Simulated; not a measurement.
# Sn6Ta3, PBE: a self-consistent calculation at fixed positions

Program: an electronic-structure code (development build), plane waves with its own PAW datasets. The cell is a known structure type with other elements put in, then strained and with its atoms displaced. It was generated, and needn't be a real material.

## Input

Lengths are in Å, energies in eV and positions fractional. Keys for the starting density, mixing and convergence are left out.

```yaml
crystal:
  lattice:
    - [2.808435, 4.671973, -0.067124]
    - [-2.731299, 4.627439, -0.089702]
    - [0.030772, -0.123402, 7.627863]
  atoms:
    - { symbol: Sn, position: [0.143393, 0.166192, 0.49917] }
    - { symbol: Sn, position: [0.82382, 0.358357, 0.850007] }
    - { symbol: Sn, position: [0.646197, 0.124976, 0.182205] }
    - { symbol: Sn, position: [0.847892, 0.892134, 0.505976] }
    - { symbol: Sn, position: [0.221857, 0.656196, 0.834117] }
    - { symbol: Sn, position: [0.292628, 0.861517, 0.137573] }
    - { symbol: Ta, position: [0.471014, 0.484999, 0.492394] }
    - { symbol: Ta, position: [0.403685, 0.997783, 0.827431] }
    - { symbol: Ta, position: [0.947038, 0.507487, 0.154378] }
kpoints:
  mp_grid: { grid: [4, 4, 3], shift: [0.5, 0.0, 0.5] }
magnetization:
  spin_polarized: false
scf:
  occupations: { method: gaussian, width: 0.1025 }
  lower_state_search: "off"
hamiltonian:
  pseudopotentials: { kind: paw }
  xc: pbe
basis:
  ecutwfc: 420
```

## Result

- Free energy: -65937.0946 eV per cell, -7326.3438 eV per atom (its zero depends on the PAW datasets)
- Energy extrapolated to zero smearing: -65937.0806 eV per cell
- Valence electrons: 123
- k-points at the start of the run: 24
- Spin: not polarised

Electrons near each atom are the smooth valence density's integral over a sphere (radii in Å: Sn 1.40, Ta 1.40). The spheres may overlap, only waves up to 11 Å⁻¹ are summed, and the values aren't ionic charges.

| Atom | Electrons |
|---|---|
| Sn 1 | 12.42 |
| Sn 2 | 12.46 |
| Sn 3 | 12.40 |
| Sn 4 | 12.41 |
| Sn 5 | 12.60 |
| Sn 6 | 12.50 |
| Ta 7 | 10.98 |
| Ta 8 | 11.28 |
| Ta 9 | 11.03 |

Long-wave Fourier components of the smooth valence density, as its integral over the cell times exp(-iG·r), in electrons:

| h k l | d, Å | Re | Im |
|---|---|---|---|
| 0 0 1 | 7.625 | 2.36 | 0.56 |
| 1 0 0 | 4.793 | 2.10 | -6.63 |
| 0 1 0 | 4.724 | 6.28 | -1.69 |
| 1 1 0 | 4.647 | 7.47 | -5.50 |
| 1 0 -1 | 4.076 | -10.5 | -2.47 |
| 0 1 -1 | 4.060 | -2.86 | 11.1 |
| 1 0 1 | 4.040 | 4.61 | -1.87 |
| 1 1 -1 | 4.028 | -8.00 | -14.2 |
| 0 1 1 | 3.973 | -6.11 | -0.69 |
| 1 1 1 | 3.911 | 4.72 | -5.56 |
| 0 0 2 | 3.812 | 4.31 | 0.08 |
| 0 1 -2 | 3.002 | -0.85 | 6.59 |
| 1 0 -2 | 2.998 | 3.03 | -0.38 |
| 1 1 -2 | 2.997 | -1.04 | -4.61 |

This state isn't known to be the ground state.
